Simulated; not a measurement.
# O6HfCs2, r2SCAN: a self-consistent calculation at fixed positions

Program: an electronic-structure code (development build), plane waves with its own PAW datasets. The cell is a known structure type with other elements put in, then strained and with its atoms displaced. It was generated, and needn't be a real material.

## Input

Lengths are in Å, energies in eV and positions fractional. Keys for the starting density, mixing and convergence are left out.

```yaml
crystal:
  lattice:
    - [0.028786, 4.360166, 4.384023]
    - [4.395, 0.009726, 4.403083]
    - [4.378609, 4.362835, 0.026117]
  atoms:
    - { symbol: O, position: [0.785052, 0.23034, 0.224185] }
    - { symbol: O, position: [0.226849, 0.750987, 0.247332] }
    - { symbol: O, position: [0.241784, 0.761331, 0.752593] }
    - { symbol: O, position: [0.764161, 0.268952, 0.731914] }
    - { symbol: O, position: [0.250298, 0.248492, 0.747308] }
    - { symbol: O, position: [0.759027, 0.757453, 0.239973] }
    - { symbol: Hf, position: [0.979386, 0.010242, 0.009747] }
    - { symbol: Cs, position: [0.269156, 0.245898, 0.250402] }
    - { symbol: Cs, position: [0.747014, 0.753842, 0.745576] }
kpoints:
  mp_grid: { grid: [4, 4, 4], shift: [0.0, 0.0, 0.0] }
magnetization:
  spin_polarized: false
scf:
  occupations: { method: methfessel_paxton, width: 0.0641 }
  lower_state_search: "off"
hamiltonian:
  pseudopotentials: { kind: paw }
  xc: r2scan
basis:
  ecutwfc: 500
```

## Result

- Free energy: -30506.0351 eV per cell, -3389.5595 eV per atom (its zero depends on the PAW datasets)
- Energy extrapolated to zero smearing: -30506.0342 eV per cell
- Valence electrons: 80
- k-points at the start of the run: 36
- Spin: not polarised

Electrons near each atom are the smooth valence density's integral over a sphere (radii in Å: O 0.95, Hf 1.40, Cs 1.40). The spheres may overlap, only waves up to 11 Å⁻¹ are summed, and the values aren't ionic charges.

| Atom | Electrons |
|---|---|
| O 1 | 5.53 |
| O 2 | 5.38 |
| O 3 | 5.33 |
| O 4 | 5.37 |
| O 5 | 5.33 |
| O 6 | 5.41 |
| Hf 7 | 24.42 |
| Cs 8 | 6.70 |
| Cs 9 | 6.70 |

Long-wave Fourier components of the smooth valence density, as its integral over the cell times exp(-iG·r), in electrons:

| h k l | d, Å | Re | Im |
|---|---|---|---|
| 1 1 1 | 5.071 | 24.7 | 0.07 |
| 0 1 0 | 5.056 | 22.8 | -1.37 |
| 0 0 1 | 5.030 | 22.2 | -1.37 |
| 1 0 0 | 5.026 | 23.8 | 2.84 |
| 1 1 0 | 4.380 | 20.9 | 1.40 |
| 0 1 1 | 4.372 | 21.1 | -3.53 |
| 1 0 1 | 4.357 | 21.1 | 0.81 |
| 1 2 1 | 3.111 | 15.1 | -1.73 |
| 2 1 1 | 3.091 | 15.1 | 0.99 |
| 1 1 2 | 3.091 | 15.2 | -2.53 |
| 0 1 -1 | 3.087 | 15.3 | 1.11 |
| 1 -1 0 | 3.082 | 15.0 | 3.15 |
| 1 0 -1 | 3.079 | 14.9 | 4.63 |
| 2 2 1 | 2.649 | 17.2 | 1.08 |

This state isn't known to be the ground state.
